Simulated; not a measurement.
# Al2Ag2Te4, r2SCAN: a self-consistent calculation at fixed positions

Program: an electronic-structure code (development build), plane waves with its own PAW datasets. The cell matches entry 1509169 of the Crystallography Open Database, at 0.996 times its volume per atom.

## Input

Lengths are in Å, energies in eV and positions fractional. Keys for the starting density, mixing and convergence are left out.

```yaml
crystal:
  lattice:
    - [0.0, 6.287555, 0.0]
    - [6.287555, 0.0, 0.0]
    - [3.143778, 3.143778, -5.907066]
  atoms:
    - { symbol: Al, position: [0.5, 0.5, 0.0] }
    - { symbol: Al, position: [0.25, 0.75, 0.5] }
    - { symbol: Ag, position: [0.0, 0.0, 0.0] }
    - { symbol: Ag, position: [0.75, 0.25, 0.5] }
    - { symbol: Te, position: [0.375, 0.385, 0.75] }
    - { symbol: Te, position: [0.615, 0.125, 0.25] }
    - { symbol: Te, position: [0.875, 0.865, 0.75] }
    - { symbol: Te, position: [0.135, 0.625, 0.25] }
kpoints:
  mp_grid: { grid: [3, 3, 3], shift: [0.0, 0.0, 0.0] }
magnetization:
  spin_polarized: false
scf:
  occupations: { method: fermi_dirac }
  lower_state_search: "off"
hamiltonian:
  pseudopotentials: { kind: paw }
  xc: r2scan
basis:
  ecutwfc: 500
```

## Result

- Free energy: -44271.3132 eV per cell, -5533.9141 eV per atom (its zero depends on the PAW datasets)
- Energy extrapolated to zero smearing: -44271.3131 eV per cell
- Valence electrons: 108
- k-points at the start of the run: 6
- Spin: not polarised

Electrons near each atom are the smooth valence density's integral over a sphere (radii in Å: Al 1.40, Ag 1.40, Te 1.40). The spheres may overlap, only waves up to 11 Å⁻¹ are summed, and the values aren't ionic charges.

| Atom | Electrons |
|---|---|
| Al 1 | 2.04 |
| Al 2 | 2.04 |
| Ag 3 | 18.16 |
| Ag 4 | 18.16 |
| Te 5 | 14.26 |
| Te 6 | 14.26 |
| Te 7 | 14.26 |
| Te 8 | 14.26 |

Long-wave Fourier components of the smooth valence density, as its integral over the cell times exp(-iG·r), in electrons:

| h k l | d, Å | Re | Im |
|---|---|---|---|
| 0 1 0 | 5.550 | 13.7 | -13.7 |
| 0 1 1 | 5.550 | 13.7 | 13.7 |
| 1 0 0 | 5.550 | 13.7 | 13.7 |
| 1 0 1 | 5.550 | 13.7 | -13.7 |
| 1 1 2 | 3.552 | 29.7 | -42.9 |
| 1 -1 -1 | 3.552 | 29.7 | -42.9 |
| 1 1 0 | 3.552 | 29.7 | 42.9 |
| 1 -1 1 | 3.552 | 29.7 | 42.9 |
| 0 1 2 | 3.337 | 13.9 | -13.9 |
| 1 0 2 | 3.337 | 13.9 | 13.9 |
| 0 1 -1 | 3.337 | 13.9 | 13.9 |
| 1 0 -1 | 3.337 | 13.9 | -13.9 |
| 0 2 1 | 3.144 | -11.8 | 0.00 |
| 2 0 1 | 3.144 | -11.8 | 0.00 |

This state isn't known to be the ground state.
